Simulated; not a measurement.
# YGa6Mn6, PBE: a self-consistent calculation at fixed positions

Program: an electronic-structure code (development build), plane waves with its own PAW datasets. The cell is a known structure type with other elements put in, then strained and with its atoms displaced. It was generated, and needn't be a real material.

## Input

Lengths are in Å, energies in eV and positions fractional. Keys for the starting density, mixing and convergence are left out.

```yaml
crystal:
  lattice:
    - [2.58852, 4.495221, -0.008164]
    - [-2.591399, 4.496884, 0.033783]
    - [-0.068443, 0.024134, 8.524513]
  atoms:
    - { symbol: "Y", position: [0.003631, 0.038086, 0.000224] }
    - { symbol: Ga, position: [0.330454, 0.272379, 0.517017] }
    - { symbol: Ga, position: [0.646468, 0.662034, 0.488415] }
    - { symbol: Ga, position: [0.311729, 0.407388, 0.025202] }
    - { symbol: Ga, position: [0.592705, 0.720723, 0.993274] }
    - { symbol: Ga, position: [0.008848, 0.992491, 0.645035] }
    - { symbol: Ga, position: [0.016156, 0.04287, 0.349167] }
    - { symbol: Mn, position: [0.539853, 0.486048, 0.737003] }
    - { symbol: Mn, position: [0.548128, 0.975861, 0.749961] }
    - { symbol: Mn, position: [0.12229, 0.378602, 0.757395] }
    - { symbol: Mn, position: [0.936582, 0.527716, 0.256111] }
    - { symbol: Mn, position: [0.512397, 0.946312, 0.253117] }
    - { symbol: Mn, position: [0.493476, 0.551754, 0.186563] }
kpoints:
  mp_grid: { grid: [4, 4, 2], shift: [0.5, 0.0, 0.5] }
magnetization:
  spin_polarized: false
scf:
  occupations: { method: fermi_dirac }
  lower_state_search: "off"
hamiltonian:
  pseudopotentials: { kind: paw }
  xc: pbe
basis:
  ecutwfc: 420
```

## Result

- Free energy: -49936.0049 eV per cell, -3841.2311 eV per atom (its zero depends on the PAW datasets)
- Energy extrapolated to zero smearing: -49935.7490 eV per cell
- Valence electrons: 179
- k-points at the start of the run: 16
- Spin: not polarised

Electrons near each atom are the smooth valence density's integral over a sphere (radii in Å: Y 1.40, Ga 1.40, Mn 1.40). The spheres may overlap, only waves up to 11 Å⁻¹ are summed, and the values aren't ionic charges.

| Atom | Electrons |
|---|---|
| Y 1 | 9.03 |
| Ga 2 | 12.26 |
| Ga 3 | 12.28 |
| Ga 4 | 12.72 |
| Ga 5 | 12.84 |
| Ga 6 | 12.14 |
| Ga 7 | 12.15 |
| Mn 8 | 14.63 |
| Mn 9 | 14.93 |
| Mn 10 | 14.92 |
| Mn 11 | 14.89 |
| Mn 12 | 15.03 |
| Mn 13 | 15.54 |

Long-wave Fourier components of the smooth valence density, as its integral over the cell times exp(-iG·r), in electrons:

| h k l | d, Å | Re | Im |
|---|---|---|---|
| 0 0 1 | 8.524 | -0.71 | -0.22 |
| 1 1 0 | 4.496 | -15.5 | -18.6 |
| 0 1 0 | 4.489 | -11.3 | 1.53 |
| 1 0 0 | 4.487 | -24.5 | -3.33 |
| 0 0 2 | 4.262 | -27.3 | -11.7 |
| 0 1 1 | 4.000 | 2.33 | 10.6 |
| 1 0 -1 | 3.989 | -16.7 | -0.74 |
| 1 1 1 | 3.986 | -6.88 | 3.83 |
| 1 1 -1 | 3.967 | 15.5 | 2.90 |
| 1 0 1 | 3.952 | -3.91 | -5.73 |
| 0 1 -1 | 3.945 | -27.7 | 2.77 |
| 0 1 2 | 3.117 | 0.07 | 10.7 |
| 1 0 -2 | 3.107 | 5.32 | -17.3 |
| 1 1 2 | 3.102 | 15.6 | -6.83 |

This state isn't known to be the ground state.
